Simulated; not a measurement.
# Bi, HSE06: a self-consistent calculation at fixed positions

Program: an electronic-structure code (development build), plane waves with its own PAW datasets. The system is an isolated atom, molecule or cluster in a periodic box.

## Input

Lengths are in Å, energies in eV and positions fractional. Keys for the starting density, mixing and convergence are left out.

```yaml
crystal:
  lattice:
    - [9.119264, 0.0, 0.0]
    - [0.0, 9.856253, 0.0]
    - [0.0, 0.0, 9.408117]
  atoms:
    - { symbol: Bi, position: [0.5, 0.5, 0.5], spin: 3.0 }
kpoints:
  mp_grid: { grid: [1, 1, 1], shift: [0, 0, 0] }
magnetization:
  spin_polarized: true
scf:
  occupations: { method: fermi_dirac }
hamiltonian:
  pseudopotentials: { kind: paw }
  xc: hse06
basis:
  ecutwfc: 420
```

## Result

- Free energy: -12398.0027 eV per cell, -12398.0027 eV per atom (its zero depends on the PAW datasets)
- Energy extrapolated to zero smearing: -12398.0027 eV per cell
- Valence electrons: 15
- k-points at the start of the run: 1
- Spin: collinear
- Total spin moment of the cell: about 3.0 μB

Electrons near each atom are the smooth valence density's integral over a sphere (radii in Å: Bi 1.40). The spheres may overlap, only waves up to 11 Å⁻¹ are summed, and the values aren't ionic charges. The spin moments are the program's own, from other spheres that don't overlap.

| Atom | Electrons | Spin moment, μB |
|---|---|---|
| Bi 1 | 12.67 | 2.99 |

Long-wave Fourier components of the smooth valence density, as its integral over the cell times exp(-iG·r), in electrons:

| h k l | d, Å | Re | Im |
|---|---|---|---|
| 0 1 0 | 9.856 | -13.9 | 0.00 |
| 0 0 1 | 9.408 | -13.9 | 0.00 |
| 1 0 0 | 9.119 | -13.8 | 0.00 |
| 0 1 1 | 6.806 | 12.9 | 0.00 |
| 0 1 -1 | 6.806 | 12.9 | 0.00 |
| 1 1 0 | 6.694 | 12.9 | 0.00 |
| 1 -1 0 | 6.694 | 12.9 | 0.00 |
| 1 0 1 | 6.548 | 12.8 | 0.00 |
| 1 0 -1 | 6.548 | 12.8 | 0.00 |
| 1 1 1 | 5.454 | -12.0 | 0.00 |
| 1 1 -1 | 5.454 | -12.0 | 0.00 |
| 1 -1 1 | 5.454 | -12.0 | 0.00 |
| 1 -1 -1 | 5.454 | -12.0 | 0.00 |
| 0 2 0 | 4.928 | 11.4 | 0.00 |

This state isn't known to be the ground state.
